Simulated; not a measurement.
# In4Li2Ru2, a composed functional: a self-consistent calculation at fixed positions

Program: an electronic-structure code (development build), plane waves with its own PAW datasets. The cell is strained, with displaced atoms. It was generated, and needn't be a real material.

## Input

Lengths are in Å, energies in eV and positions fractional. Keys for the starting density, mixing and convergence are left out.

```yaml
crystal:
  lattice:
    - [-3.020606, 6.322053, 2.910393]
    - [2.930749, -0.083904, 2.988344]
    - [3.058513, 3.285814, -0.211667]
  atoms:
    - { symbol: In, position: [0.109123, 0.390994, 0.266219] }
    - { symbol: In, position: [0.624885, 0.861993, 0.245764] }
    - { symbol: In, position: [0.373154, 0.102677, 0.723828] }
    - { symbol: In, position: [0.872358, 0.630231, 0.74373] }
    - { symbol: Li, position: [0.005684, 0.02969, 0.950557] }
    - { symbol: Li, position: [0.500722, 0.528805, 0.987079] }
    - { symbol: Ru, position: [0.244899, 0.722313, 0.52964] }
    - { symbol: Ru, position: [0.754239, 0.313954, 0.461904] }
kpoints:
  mp_grid: { grid: [3, 5, 5], shift: [0.0, 0.5, 0.5] }
magnetization:
  spin_polarized: false
scf:
  occupations: { method: cold, width: 0.0407 }
  lower_state_search: "off"
hamiltonian:
  pseudopotentials: { kind: paw }
  xc: { exchange: { rpbe: 0.89, b88: 0.11 }, correlation: vwn5 }
basis:
  ecutwfc: 420
```

## Result

- Free energy: -34940.3395 eV per cell, -4367.5424 eV per atom (its zero depends on the PAW datasets)
- Energy extrapolated to zero smearing: -34940.3389 eV per cell
- Valence electrons: 90
- k-points at the start of the run: 38
- Spin: not polarised

Electrons near each atom are the smooth valence density's integral over a sphere (radii in Å: In 1.40, Li 1.40, Ru 1.40). The spheres may overlap, only waves up to 11 Å⁻¹ are summed, and the values aren't ionic charges.

| Atom | Electrons |
|---|---|
| In 1 | 11.87 |
| In 2 | 11.87 |
| In 3 | 11.87 |
| In 4 | 11.89 |
| Li 5 | 3.21 |
| Li 6 | 3.12 |
| Ru 7 | 15.53 |
| Ru 8 | 15.58 |

Long-wave Fourier components of the smooth valence density, as its integral over the cell times exp(-iG·r), in electrons:

| h k l | d, Å | Re | Im |
|---|---|---|---|
| 1 0 0 | 7.063 | 1.59 | 0.81 |
| 1 0 1 | 3.995 | 4.85 | 1.64 |
| 0 0 1 | 3.781 | -21.2 | 0.17 |
| 0 1 0 | 3.718 | -6.68 | 3.06 |
| 0 1 1 | 3.605 | 1.61 | 3.69 |
| 1 -1 0 | 3.574 | -19.3 | -1.99 |
| 2 0 0 | 3.531 | -17.0 | -0.12 |
| 1 1 1 | 3.455 | -15.0 | 2.19 |
| 2 0 1 | 3.236 | -7.59 | -1.84 |
| 1 1 0 | 3.064 | -8.24 | -4.60 |
| 1 -1 -1 | 3.013 | -6.48 | 2.34 |
| 1 0 -1 | 2.920 | -5.28 | 1.33 |
| 2 -1 0 | 2.836 | 3.09 | 3.02 |
| 2 1 1 | 2.766 | -2.97 | -1.71 |

This state isn't known to be the ground state.
